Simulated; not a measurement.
# Cd2O2Cl2H2, PBE: a self-consistent calculation at fixed positions

Program: an electronic-structure code (development build), plane waves with its own PAW datasets. The cell is strained, with displaced atoms. It was generated, and needn't be a real material.

## Input

Lengths are in Å, energies in eV and positions fractional. Keys for the starting density, mixing and convergence are left out.

```yaml
crystal:
  lattice:
    - [3.574555, 0.047829, -0.172066]
    - [-1.745856, 3.234754, 0.131827]
    - [-0.480332, 0.147613, 10.649247]
  atoms:
    - { symbol: Cd, position: [0.342457, 0.669523, 0.004636] }
    - { symbol: Cd, position: [0.677181, 0.361365, 0.517222] }
    - { symbol: O, position: [0.992849, 0.008793, 0.09989] }
    - { symbol: O, position: [0.025061, 0.016602, 0.590696] }
    - { symbol: Cl, position: [0.309766, 0.688046, 0.337243] }
    - { symbol: Cl, position: [0.679072, 0.357254, 0.845847] }
    - { symbol: H, position: [0.039405, 0.037506, 0.177349] }
    - { symbol: H, position: [0.947331, 0.003115, 0.679966] }
kpoints:
  mp_grid: { grid: [6, 6, 2], shift: [0.0, 0.0, 0.5] }
magnetization:
  spin_polarized: false
scf:
  occupations: { method: fermi_dirac }
  lower_state_search: "off"
hamiltonian:
  pseudopotentials: { kind: paw }
  xc: pbe
basis:
  ecutwfc: 420
```

## Result

- Free energy: -19837.2307 eV per cell, -2479.6538 eV per atom (its zero depends on the PAW datasets)
- Energy extrapolated to zero smearing: -19837.2307 eV per cell
- Valence electrons: 68
- k-points at the start of the run: 36
- Spin: not polarised

Electrons near each atom are the smooth valence density's integral over a sphere (radii in Å: Cd 1.40, O 0.95, Cl 1.28, H 0.66). The spheres may overlap, only waves up to 11 Å⁻¹ are summed, and the values aren't ionic charges.

| Atom | Electrons |
|---|---|
| Cd 1 | 18.57 |
| Cd 2 | 18.60 |
| O 3 | 5.93 |
| O 4 | 5.78 |
| Cl 5 | 6.19 |
| Cl 6 | 6.22 |
| H 7 | 1.48 |
| H 8 | 0.95 |

Long-wave Fourier components of the smooth valence density, as its integral over the cell times exp(-iG·r), in electrons:

| h k l | d, Å | Re | Im |
|---|---|---|---|
| 0 0 1 | 10.610 | 0.22 | 0.98 |
| 0 0 2 | 5.305 | 32.4 | -5.82 |
| 0 0 3 | 3.537 | 0.00 | 4.22 |
| 0 1 0 | 3.257 | -9.37 | 1.22 |
| 1 0 0 | 3.163 | -6.47 | 0.28 |
| 0 1 1 | 3.140 | 8.34 | 17.5 |
| 1 0 -1 | 3.090 | 5.26 | -18.5 |
| 1 -1 0 | 3.089 | -5.96 | -0.78 |
| 0 1 -1 | 3.088 | -5.24 | 20.8 |
| 1 -1 -1 | 3.045 | -7.26 | 21.4 |
| 1 0 1 | 2.976 | -8.36 | -19.9 |
| 1 -1 1 | 2.893 | 5.77 | 21.3 |
| 0 1 2 | 2.813 | -13.0 | -8.62 |
| 1 0 -2 | 2.803 | -10.4 | 10.0 |

This state isn't known to be the ground state.
